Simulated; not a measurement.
# AgEr, PBEsol: a self-consistent calculation at fixed positions

Program: an electronic-structure code (development build), plane waves with its own PAW datasets. The cell is a known structure type with other elements put in, at an estimated volume. It was generated, and needn't be a real material.

## Input

Lengths are in Å, energies in eV and positions fractional. Keys for the starting density, mixing and convergence are left out.

```yaml
crystal:
  lattice:
    - [3.578854, 0.0, 0.0]
    - [0.0, 3.578854, 0.0]
    - [0.0, 0.0, 3.578854]
  atoms:
    - { symbol: Ag, position: [0.0, 0.0, 0.0] }
    - { symbol: Er, position: [0.5, 0.5, 0.5] }
kpoints:
  mp_grid: { grid: [5, 5, 5], shift: [0.0, 0.0, 0.0] }
magnetization:
  spin_polarized: false
scf:
  occupations: { method: fermi_dirac }
  lower_state_search: "off"
hamiltonian:
  pseudopotentials: { kind: paw }
  xc: pbesol
basis:
  ecutwfc: 420
```

## Result

- Free energy: -19495.4627 eV per cell, -9747.7313 eV per atom (its zero depends on the PAW datasets)
- Energy extrapolated to zero smearing: -19495.1787 eV per cell
- Valence electrons: 41
- k-points at the start of the run: 10
- Spin: not polarised

Electrons near each atom are the smooth valence density's integral over a sphere (radii in Å: Ag 1.40, Er 1.40). The spheres may overlap, only waves up to 11 Å⁻¹ are summed, and the values aren't ionic charges.

| Atom | Electrons |
|---|---|
| Ag 1 | 18.14 |
| Er 2 | 20.01 |

Long-wave Fourier components of the smooth valence density, as its integral over the cell times exp(-iG·r), in electrons:

| h k l | d, Å | Re | Im |
|---|---|---|---|
| 0 0 1 | 3.579 | -1.95 | 0.00 |
| 0 1 0 | 3.579 | -1.95 | 0.00 |
| 1 0 0 | 3.579 | -1.95 | 0.00 |
| 0 1 1 | 2.531 | 23.8 | 0.00 |
| 0 1 -1 | 2.531 | 23.8 | 0.00 |
| 1 0 1 | 2.531 | 23.8 | 0.00 |
| 1 0 -1 | 2.531 | 23.8 | 0.00 |
| 1 1 0 | 2.531 | 23.8 | 0.00 |
| 1 -1 0 | 2.531 | 23.8 | 0.00 |
| 1 1 1 | 2.066 | -2.09 | 0.00 |
| 1 1 -1 | 2.066 | -2.09 | 0.00 |
| 1 -1 1 | 2.066 | -2.09 | 0.00 |
| 1 -1 -1 | 2.066 | -2.09 | 0.00 |
| 0 0 2 | 1.789 | 15.9 | 0.00 |

This state isn't known to be the ground state.
